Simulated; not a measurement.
# OBN2SH3, PBE: a self-consistent calculation at fixed positions

Program: an electronic-structure code (development build), plane waves with its own PAW datasets. The system is an isolated atom, molecule or cluster in a periodic box.

## Input

Lengths are in Å, energies in eV and positions fractional. Keys for the starting density, mixing and convergence are left out.

```yaml
crystal:
  lattice:
    - [11.635379, 0.0, 0.0]
    - [0.0, 10.132138, 0.0]
    - [0.0, 0.0, 9.794386]
  atoms:
    - { symbol: O, position: [0.309233389, 0.644887638, 0.480037742] }
    - { symbol: B, position: [0.357588877, 0.522966019, 0.473721931] }
    - { symbol: "N", position: [0.412101533, 0.38861687, 0.446505445] }
    - { symbol: S, position: [0.559924094, 0.425577398, 0.402863891] }
    - { symbol: "N", position: [0.610142391, 0.484247033, 0.564072364] }
    - { symbol: H, position: [0.380438195, 0.355112362, 0.367358144] }
    - { symbol: H, position: [0.690766611, 0.465544627, 0.5576158] }
    - { symbol: H, position: [0.565110235, 0.420741919, 0.632641856] }
kpoints:
  mp_grid: { grid: [1, 1, 1], shift: [0.0, 0.0, 0.0] }
magnetization:
  spin_polarized: false
scf:
  occupations: { method: fermi_dirac, width: 0.0719 }
  lower_state_search: "off"
hamiltonian:
  pseudopotentials: { kind: paw }
  xc: pbe
basis:
  ecutwfc: 420
```

## Result

- Free energy: -2439.2950 eV per cell, -304.9119 eV per atom (its zero depends on the PAW datasets)
- Energy extrapolated to zero smearing: -2439.2950 eV per cell
- Valence electrons: 28
- k-points at the start of the run: 1
- Spin: not polarised

Electrons near each atom are the smooth valence density's integral over a sphere (radii in Å: O 0.95, B 1.15, N 1.02, S 1.32, H 0.66). The spheres may overlap, only waves up to 11 Å⁻¹ are summed, and the values aren't ionic charges.

| Atom | Electrons |
|---|---|
| O 1 | 5.64 |
| B 2 | 3.72 |
| N 3 | 5.31 |
| S 4 | 5.64 |
| N 5 | 5.31 |
| H 6 | 1.15 |
| H 7 | 1.07 |
| H 8 | 0.87 |

Long-wave Fourier components of the smooth valence density, as its integral over the cell times exp(-iG·r), in electrons:

| h k l | d, Å | Re | Im |
|---|---|---|---|
| 1 0 0 | 11.635 | -19.0 | -4.53 |
| 0 1 0 | 10.132 | -21.9 | -2.06 |
| 0 0 1 | 9.794 | -24.2 | -3.69 |
| 1 1 0 | 7.641 | 19.4 | 5.78 |
| 1 -1 0 | 7.641 | 11.1 | -2.38 |
| 1 0 1 | 7.493 | 13.3 | 7.74 |
| 1 0 -1 | 7.493 | 18.9 | 1.83 |
| 0 1 1 | 7.042 | 17.3 | 3.37 |
| 0 1 -1 | 7.042 | 20.5 | -1.29 |
| 1 1 1 | 6.025 | -12.9 | -7.18 |
| 1 1 -1 | 6.025 | -20.7 | -3.21 |
| 1 -1 1 | 6.025 | -8.45 | -0.91 |
| 1 -1 -1 | 6.025 | -9.58 | 3.00 |
| 2 0 0 | 5.818 | 1.77 | 1.82 |

This state isn't known to be the ground state.
